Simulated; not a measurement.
# Ta2S6Ag2, r2SCAN: a self-consistent calculation at fixed positions

Program: an electronic-structure code (development build), plane waves with its own PAW datasets. The cell is a known structure type with other elements put in, at an estimated volume, with no exact symmetry. It was generated, and needn't be a real material.

## Input

Lengths are in Å, energies in eV and positions fractional. Keys for the starting density, mixing and convergence are left out.

```yaml
crystal:
  lattice:
    - [6.58697169, -0.00094796, -0.00848709]
    - [-3.29430665, 5.63576491, -0.01381465]
    - [-0.00647144, -3.77410163, 5.52548424]
  atoms:
    - { symbol: Ta, position: [0.006459, 0.00274, 0.00323] }
    - { symbol: Ta, position: [0.493332, 0.000132, 0.500287] }
    - { symbol: S, position: [0.798234, 0.494037, 0.743294] }
    - { symbol: S, position: [0.22221, 0.027422, 0.718306] }
    - { symbol: S, position: [0.718235, 0.965413, 0.766039] }
    - { symbol: S, position: [0.727416, 0.926137, 0.244598] }
    - { symbol: S, position: [0.208019, 0.512575, 0.272566] }
    - { symbol: S, position: [0.33034, 0.073476, 0.274513] }
    - { symbol: Ag, position: [0.252834, 0.505082, 0.762665] }
    - { symbol: Ag, position: [0.763125, 0.480601, 0.226752] }
kpoints:
  mp_grid: { grid: [4, 4, 3], shift: [0.0, 0.0, 0.5] }
magnetization:
  spin_polarized: false
scf:
  occupations: { method: fermi_dirac, width: 0.0142 }
  lower_state_search: "off"
hamiltonian:
  pseudopotentials: { kind: paw }
  xc: r2scan
basis:
  ecutwfc: 500
```

## Result

- Free energy: -40535.7635 eV per cell, -4053.5763 eV per atom (its zero depends on the PAW datasets)
- Energy extrapolated to zero smearing: -40535.7627 eV per cell
- Valence electrons: 100
- k-points at the start of the run: 26
- Spin: not polarised

Electrons near each atom are the smooth valence density's integral over a sphere (radii in Å: Ta 1.40, S 1.32, Ag 1.40). The spheres may overlap, only waves up to 11 Å⁻¹ are summed, and the values aren't ionic charges.

| Atom | Electrons |
|---|---|
| Ta 1 | 11.27 |
| Ta 2 | 11.64 |
| S 3 | 5.52 |
| S 4 | 5.51 |
| S 5 | 5.48 |
| S 6 | 5.46 |
| S 7 | 5.56 |
| S 8 | 5.57 |
| Ag 9 | 17.74 |
| Ag 10 | 17.76 |

Long-wave Fourier components of the smooth valence density, as its integral over the cell times exp(-iG·r), in electrons:

| h k l | d, Å | Re | Im |
|---|---|---|---|
| 0 0 1 | 5.513 | 1.81 | -0.08 |
| 1 -1 0 | 5.377 | -3.78 | -0.28 |
| 1 0 0 | 5.368 | 0.61 | -0.38 |
| 0 1 -1 | 5.345 | -1.69 | -0.07 |
| 1 0 -1 | 4.697 | -4.88 | 2.50 |
| 1 -1 1 | 4.689 | -5.16 | 3.95 |
| 0 1 0 | 4.643 | -5.26 | -1.20 |
| 0 1 -2 | 3.344 | 36.0 | -0.33 |
| 1 -1 -1 | 3.343 | 35.2 | -2.19 |
| 1 0 1 | 3.336 | 35.7 | 3.16 |
| 2 -1 0 | 3.293 | 34.2 | -3.65 |
| 1 -2 1 | 3.264 | 33.6 | -2.36 |
| 1 1 -1 | 3.263 | 34.2 | -2.74 |
| 1 0 -2 | 2.866 | -6.27 | 0.40 |

This state isn't known to be the ground state.
